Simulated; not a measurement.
# Se2Nd2, PBE: a self-consistent calculation at fixed positions

Program: an electronic-structure code (development build), plane waves with its own PAW datasets. The cell matches entry 1539309 of the Crystallography Open Database, at 0.978 times its volume per atom.

## Input

Lengths are in Å, energies in eV and positions fractional. Keys for the starting density, mixing and convergence are left out.

```yaml
crystal:
  lattice:
    - [2.93313964, 2.93313964, 5.86627929]
    - [5.86627929, 2.93313964, 2.93313964]
    - [2.93313964, 5.86627929, 2.93313964]
  atoms:
    - { symbol: Se, position: [0.25, 0.25, 0.25] }
    - { symbol: Se, position: [0.75, 0.75, 0.75] }
    - { symbol: Nd, position: [0.0, 0.0, 0.0], spin: 3.0 }
    - { symbol: Nd, position: [0.5, 0.5, 0.5], spin: 3.0 }
kpoints:
  mp_grid: { grid: [5, 5, 5], shift: [0.0, 0.0, 0.0] }
magnetization:
  spin_polarized: true
scf:
  occupations: { method: fermi_dirac }
hamiltonian:
  pseudopotentials: { kind: paw }
  xc: pbe
basis:
  ecutwfc: 420
```

## Result

- Free energy: -25608.0241 eV per cell, -6402.0060 eV per atom (its zero depends on the PAW datasets)
- Energy extrapolated to zero smearing: -25607.8939 eV per cell
- Valence electrons: 60
- k-points at the start of the run: 63 (the crystal's symmetry wasn't imposed)
- Spin: collinear
- Total spin moment of the cell: about 7.3 μB

Electrons near each atom are the smooth valence density's integral over a sphere (radii in Å: Se 1.40, Nd 1.40). The spheres may overlap, only waves up to 11 Å⁻¹ are summed, and the values aren't ionic charges. The spin moments are the program's own, from other spheres that don't overlap.

| Atom | Electrons | Spin moment, μB |
|---|---|---|
| Se 1 | 15.24 | -0.04 |
| Se 2 | 15.24 | -0.04 |
| Nd 3 | 11.67 | 3.39 |
| Nd 4 | 11.67 | 3.39 |

Long-wave Fourier components of the smooth valence density, as its integral over the cell times exp(-iG·r), in electrons:

| h k l | d, Å | Re | Im |
|---|---|---|---|
| 0 1 1 | 3.387 | -8.33 | 0.00 |
| 1 0 1 | 3.387 | -8.33 | 0.00 |
| 1 1 0 | 3.387 | -8.33 | 0.00 |
| 2 2 2 | 3.387 | -8.34 | 0.00 |
| 1 1 2 | 2.933 | 34.4 | 0.00 |
| 1 2 1 | 2.933 | 34.4 | 0.00 |
| 2 1 1 | 2.933 | 34.4 | 0.00 |
| 0 1 -1 | 2.074 | 23.2 | 0.00 |
| 1 0 -1 | 2.074 | 23.2 | 0.00 |
| 1 -1 0 | 2.074 | 23.2 | 0.00 |
| 3 3 2 | 2.074 | 23.2 | 0.00 |
| 2 3 3 | 2.074 | 23.2 | 0.00 |
| 3 2 3 | 2.074 | 23.2 | 0.00 |
| 0 0 2 | 1.769 | -9.03 | 0.00 |

This state isn't known to be the ground state. An open f shell has many self-consistent states, and a run often ends in a higher one.
